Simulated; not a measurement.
# Pr2O2I2, PBE: a self-consistent calculation at fixed positions

Program: an electronic-structure code (development build), plane waves with its own PAW datasets. The cell is disordered. It was generated, and needn't be a real material.

## Input

Lengths are in Å, energies in eV and positions fractional. Keys for the starting density, mixing and convergence are left out.

```yaml
crystal:
  lattice:
    - [5.531989, 0.236598, -0.750611]
    - [0.76733, 6.127838, 1.134806]
    - [-1.206085, 1.039347, 4.997392]
  atoms:
    - { symbol: Pr, position: [0.798666, 0.096878, 0.823151] }
    - { symbol: Pr, position: [0.216584, 0.555718, 0.889249] }
    - { symbol: O, position: [0.23165, 0.453739, 0.436315] }
    - { symbol: O, position: [0.871635, 0.47182, 0.412874] }
    - { symbol: I, position: [0.148531, 0.092788, 0.462699] }
    - { symbol: I, position: [0.515968, 0.97661, 0.254952] }
kpoints:
  mp_grid: { grid: [4, 3, 4], shift: [0.0, 0.5, 0.0] }
magnetization:
  spin_polarized: false
scf:
  occupations: { method: fermi_dirac }
  lower_state_search: "off"
hamiltonian:
  pseudopotentials: { kind: paw }
  xc: pbe
basis:
  ecutwfc: 420
```

## Result

- Free energy: -30026.8791 eV per cell, -5004.4798 eV per atom (its zero depends on the PAW datasets)
- Energy extrapolated to zero smearing: -30026.3468 eV per cell
- Valence electrons: 72
- k-points at the start of the run: 26
- Spin: not polarised

Electrons near each atom are the smooth valence density's integral over a sphere (radii in Å: Pr 1.40, O 0.95, I 1.40). The spheres may overlap, only waves up to 11 Å⁻¹ are summed, and the values aren't ionic charges.

| Atom | Electrons |
|---|---|
| Pr 1 | 10.40 |
| Pr 2 | 10.31 |
| O 3 | 5.46 |
| O 4 | 5.38 |
| I 5 | 15.23 |
| I 6 | 15.21 |

Long-wave Fourier components of the smooth valence density, as its integral over the cell times exp(-iG·r), in electrons:

| h k l | d, Å | Re | Im |
|---|---|---|---|
| 0 1 0 | 5.658 | 14.2 | -10.6 |
| 1 0 0 | 5.016 | 3.60 | -11.4 |
| 0 1 1 | 4.546 | -3.16 | -0.43 |
| 0 0 1 | 4.475 | -12.6 | -8.09 |
| 1 1 0 | 4.445 | -9.40 | 0.35 |
| 1 0 -1 | 4.384 | -5.36 | -3.46 |
| 1 -1 -1 | 3.756 | -3.98 | 3.46 |
| 1 -1 0 | 3.309 | -8.61 | 12.2 |
| 1 1 -1 | 3.233 | 16.9 | -1.39 |
| 1 1 1 | 3.080 | -4.06 | 32.3 |
| 0 2 1 | 3.025 | 2.54 | -9.56 |
| 0 1 -1 | 2.962 | -3.64 | 14.1 |
| 1 2 0 | 2.841 | -7.04 | -13.8 |
| 0 2 0 | 2.829 | 26.5 | -10.5 |

This state isn't known to be the ground state.
